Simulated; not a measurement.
# TiHg, HSE06: a self-consistent calculation at fixed positions

Program: an electronic-structure code (development build), plane waves with its own PAW datasets. The cell is a known structure type with other elements put in, at an estimated volume. It was generated, and needn't be a real material.

## Input

Lengths are in Å, energies in eV and positions fractional. Keys for the starting density, mixing and convergence are left out.

```yaml
crystal:
  lattice:
    - [3.381942, 0.0, 0.0]
    - [0.0, 3.381942, 0.0]
    - [0.0, 0.0, 3.381942]
  atoms:
    - { symbol: Ti, position: [0.0, 0.0, 0.0], spin: 1.0 }
    - { symbol: Hg, position: [0.5, 0.5, 0.5] }
kpoints:
  mp_grid: { grid: [5, 5, 5], shift: [0, 0, 0] }
magnetization:
  spin_polarized: true
scf:
  occupations: { method: fermi_dirac }
hamiltonian:
  pseudopotentials: { kind: paw }
  xc: hse06
basis:
  ecutwfc: 420
```

## Result

- Free energy: -16315.8490 eV per cell, -8157.9245 eV per atom (its zero depends on the PAW datasets)
- Energy extrapolated to zero smearing: -16315.8366 eV per cell
- Valence electrons: 32
- k-points at the start of the run: 10
- Spin: collinear
- Total spin moment of the cell: about 1.7 μB

Electrons near each atom are the smooth valence density's integral over a sphere (radii in Å: Ti 1.40, Hg 1.40). The spheres may overlap, only waves up to 11 Å⁻¹ are summed, and the values aren't ionic charges. The spin moments are the program's own, from other spheres that don't overlap.

| Atom | Electrons | Spin moment, μB |
|---|---|---|
| Ti 1 | 10.63 | 1.35 |
| Hg 2 | 18.78 | 0.04 |

Long-wave Fourier components of the smooth valence density, as the integral over the cell of the density times exp(-iG·r), in electrons:

| h k l | d, Å | Re | Im |
|---|---|---|---|
| 0 0 1 | 3.382 | -5.81 | 0.00 |
| 0 1 0 | 3.382 | -5.81 | 0.00 |
| 1 0 0 | 3.382 | -5.81 | 0.00 |
| 0 1 1 | 2.391 | 15.8 | 0.00 |
| 0 1 -1 | 2.391 | 15.8 | 0.00 |
| 1 0 1 | 2.391 | 15.8 | 0.00 |
| 1 0 -1 | 2.391 | 15.8 | 0.00 |
| 1 1 0 | 2.391 | 15.8 | 0.00 |
| 1 -1 0 | 2.391 | 15.8 | 0.00 |
| 1 1 1 | 1.953 | -2.71 | 0.00 |
| 1 1 -1 | 1.953 | -2.71 | 0.00 |
| 1 -1 1 | 1.953 | -2.71 | 0.00 |
| 1 -1 -1 | 1.953 | -2.71 | 0.00 |
| 0 0 2 | 1.691 | 9.55 | 0.00 |

This state isn't known to be the ground state.
